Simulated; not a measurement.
# TlCs2N6Mo, r2SCAN: a self-consistent calculation at fixed positions

Program: an electronic-structure code (development build), plane waves with its own PAW datasets. The cell is a slab in vacuum. It was generated, and needn't be a real material.

## Input

Lengths are in Å, energies in eV and positions fractional. Keys for the starting density, mixing and convergence are left out.

```yaml
crystal:
  lattice:
    - [6.529811, 0.0, 0.0]
    - [3.561978, -5.705952, 0.0]
    - [0.0, 0.0, 14.979935]
  atoms:
    - { symbol: Tl, position: [0.696035, 0.728621, 0.233742] }
    - { symbol: Cs, position: [0.402933, 0.329202, 0.128658] }
    - { symbol: Cs, position: [0.045205, 0.999225, 0.305772] }
    - { symbol: "N", position: [0.890737, 0.313319, 0.117152] }
    - { symbol: "N", position: [0.4939, 0.532905, 0.332164] }
    - { symbol: "N", position: [0.478118, 0.140892, 0.324553] }
    - { symbol: "N", position: [0.872674, 0.891706, 0.122107] }
    - { symbol: "N", position: [0.319608, 0.889278, 0.108885] }
    - { symbol: "N", position: [0.082385, 0.494173, 0.334209] }
    - { symbol: Mo, position: [0.042298, 0.036492, 0.030923] }
kpoints:
  mp_grid: { grid: [3, 3, 1], shift: [0.5, 0.0, 0.0] }
magnetization:
  spin_polarized: false
scf:
  occupations: { method: fermi_dirac, width: 0.1376 }
  lower_state_search: "off"
hamiltonian:
  pseudopotentials: { kind: paw }
  xc: r2scan
basis:
  ecutwfc: 500
```

## Result

- Free energy: -30084.2091 eV per cell, -3008.4209 eV per atom (its zero depends on the PAW datasets)
- Energy extrapolated to zero smearing: -30083.8296 eV per cell
- Valence electrons: 75
- k-points at the start of the run: 5
- Spin: not polarised

Electrons near each atom are the smooth valence density's integral over a sphere (radii in Å: Tl 1.40, Cs 1.40, N 1.02, Mo 1.40). The spheres may overlap, only waves up to 11 Å⁻¹ are summed, and the values aren't ionic charges.

| Atom | Electrons |
|---|---|
| Tl 1 | 11.07 |
| Cs 2 | 6.70 |
| Cs 3 | 6.69 |
| N 4 | 4.45 |
| N 5 | 4.15 |
| N 6 | 4.15 |
| N 7 | 4.39 |
| N 8 | 4.55 |
| N 9 | 4.14 |
| Mo 10 | 12.59 |

Long-wave Fourier components of the smooth valence density, as its integral over the cell times exp(-iG·r), in electrons:

| h k l | d, Å | Re | Im |
|---|---|---|---|
| 0 0 1 | 14.980 | 21.3 | -52.4 |
| 0 0 2 | 7.490 | -11.5 | -12.1 |
| 1 1 0 | 5.793 | 5.99 | -5.45 |
| 0 1 0 | 5.706 | 12.0 | 1.18 |
| 1 0 0 | 5.539 | 7.84 | 0.61 |
| 1 1 1 | 5.403 | 7.95 | -3.64 |
| 1 1 -1 | 5.403 | 11.1 | -9.00 |
| 0 1 1 | 5.332 | 17.7 | -5.35 |
| 0 1 -1 | 5.332 | 9.09 | 0.12 |
| 1 0 1 | 5.195 | 14.1 | -0.28 |
| 1 0 -1 | 5.195 | 6.39 | -1.31 |
| 0 0 3 | 4.993 | 12.0 | -7.93 |
| 1 1 2 | 4.582 | 10.7 | -5.60 |
| 1 1 -2 | 4.582 | 18.3 | -0.01 |

This state isn't known to be the ground state.
